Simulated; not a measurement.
# Ge2Ni2Sm, a composed functional: a self-consistent calculation at fixed positions

Program: an electronic-structure code (development build), plane waves with its own PAW datasets. The cell is a known structure type with other elements put in, then strained and with its atoms displaced. It was generated, and needn't be a real material.

## Input

Lengths are in Å, energies in eV and positions fractional. Keys for the starting density, mixing and convergence are left out.

```yaml
crystal:
  lattice:
    - [-0.033664, 3.977927, -0.010085]
    - [3.858719, -0.033664, -0.031524]
    - [1.948808, 1.983738, -4.592144]
  atoms:
    - { symbol: Ge, position: [0.381211, 0.378901, 0.257783] }
    - { symbol: Ge, position: [0.611719, 0.613554, 0.774125] }
    - { symbol: Ni, position: [0.748128, 0.233409, 0.49548] }
    - { symbol: Ni, position: [0.24861, 0.747536, 0.498542] }
    - { symbol: Sm, position: [0.023459, 0.990678, 0.992195] }
kpoints:
  mp_grid: { grid: [5, 5, 4], shift: [0.0, 0.5, 0.0] }
magnetization:
  spin_polarized: false
scf:
  occupations: { method: fermi_dirac }
  lower_state_search: "off"
hamiltonian:
  pseudopotentials: { kind: paw }
  xc: { exchange: rpbe, correlation: pbe }
basis:
  ecutwfc: 420
```

## Result

- Free energy: -28543.1065 eV per cell, -5708.6213 eV per atom (its zero depends on the PAW datasets)
- Energy extrapolated to zero smearing: -28542.7274 eV per cell
- Valence electrons: 80
- k-points at the start of the run: 51
- Spin: not polarised

Electrons near each atom are the smooth valence density's integral over a sphere (radii in Å: Ge 1.40, Ni 1.38, Sm 1.40). The spheres may overlap, only waves up to 11 Å⁻¹ are summed, and the values aren't ionic charges.

| Atom | Electrons |
|---|---|
| Ge 1 | 13.89 |
| Ge 2 | 13.72 |
| Ni 3 | 18.20 |
| Ni 4 | 18.19 |
| Sm 5 | 13.89 |

Long-wave Fourier components of the smooth valence density, as the integral over the cell of the density times exp(-iG·r), in electrons:

| h k l | d, Å | Re | Im |
|---|---|---|---|
| 0 0 1 | 4.571 | -18.5 | -0.13 |
| 1 0 1 | 3.654 | -4.40 | 0.16 |
| 1 0 0 | 3.640 | -5.95 | -1.88 |
| 0 1 1 | 3.575 | -6.55 | 2.13 |
| 0 1 0 | 3.534 | -4.32 | 0.30 |
| 1 -1 0 | 2.793 | 0.13 | -0.36 |
| 1 1 1 | 2.746 | 0.20 | -3.64 |
| 1 0 2 | 2.425 | 17.5 | -2.39 |
| 1 0 -1 | 2.413 | 16.8 | -0.03 |
| 0 1 2 | 2.410 | 19.2 | -0.78 |
| 1 -1 -1 | 2.392 | 31.3 | -3.20 |
| 1 -1 1 | 2.375 | 30.9 | -1.82 |
| 0 1 -1 | 2.373 | 16.2 | 1.32 |
| 1 1 2 | 2.370 | 30.0 | 2.65 |

This state isn't known to be the ground state. Spin polarisation was switched off, and a magnetic state may lie much lower.
